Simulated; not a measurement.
# TmGe3, BLYP: a self-consistent calculation at fixed positions

Program: an electronic-structure code (development build), plane waves with its own PAW datasets. The cell is a known structure type with other elements put in, at an estimated volume. It was generated, and needn't be a real material.

## Input

Lengths are in Å, energies in eV and positions fractional. Keys for the starting density, mixing and convergence are left out.

```yaml
crystal:
  lattice:
    - [4.05652, 0.0, 0.0]
    - [0.0, 4.05652, 0.0]
    - [0.0, 0.0, 4.05652]
  atoms:
    - { symbol: Tm, position: [0.0, 0.0, 0.0] }
    - { symbol: Ge, position: [0.0, 0.5, 0.5] }
    - { symbol: Ge, position: [0.5, 0.0, 0.5] }
    - { symbol: Ge, position: [0.5, 0.5, 0.0] }
kpoints:
  mp_grid: { grid: [5, 5, 5], shift: [0.5, 0.5, 0.5] }
magnetization:
  spin_polarized: false
scf:
  occupations: { method: gaussian, width: 0.0345 }
  lower_state_search: "off"
hamiltonian:
  pseudopotentials: { kind: paw }
  xc: blyp
basis:
  ecutwfc: 420
```

## Result

- Free energy: -25849.8510 eV per cell, -6462.4628 eV per atom (its zero depends on the PAW datasets)
- Energy extrapolated to zero smearing: -25849.8468 eV per cell
- Valence electrons: 65
- k-points at the start of the run: 10
- Spin: not polarised

Electrons near each atom are the smooth valence density's integral over a sphere (radii in Å: Tm 1.40, Ge 1.40). The spheres may overlap, only waves up to 11 Å⁻¹ are summed, and the values aren't ionic charges.

| Atom | Electrons |
|---|---|
| Tm 1 | 21.07 |
| Ge 2 | 12.91 |
| Ge 3 | 12.91 |
| Ge 4 | 12.91 |

Long-wave Fourier components of the smooth valence density, as the integral over the cell of the density times exp(-iG·r), in electrons:

| h k l | d, Å | Re | Im |
|---|---|---|---|
| 0 0 1 | 4.056 | 7.14 | 0.00 |
| 0 1 0 | 4.056 | 7.14 | 0.00 |
| 1 0 0 | 4.056 | 7.14 | 0.00 |
| 0 1 1 | 2.868 | 5.88 | 0.00 |
| 0 1 -1 | 2.868 | 5.88 | 0.00 |
| 1 0 1 | 2.868 | 5.88 | 0.00 |
| 1 0 -1 | 2.868 | 5.88 | 0.00 |
| 1 1 0 | 2.868 | 5.88 | 0.00 |
| 1 -1 0 | 2.868 | 5.88 | 0.00 |
| 1 1 1 | 2.342 | 38.1 | 0.00 |
| 1 1 -1 | 2.342 | 38.1 | 0.00 |
| 1 -1 1 | 2.342 | 38.1 | 0.00 |
| 1 -1 -1 | 2.342 | 38.1 | 0.00 |
| 0 0 2 | 2.028 | 33.8 | 0.00 |

This state isn't known to be the ground state. Spin polarisation was switched off, and a magnetic state may lie much lower.
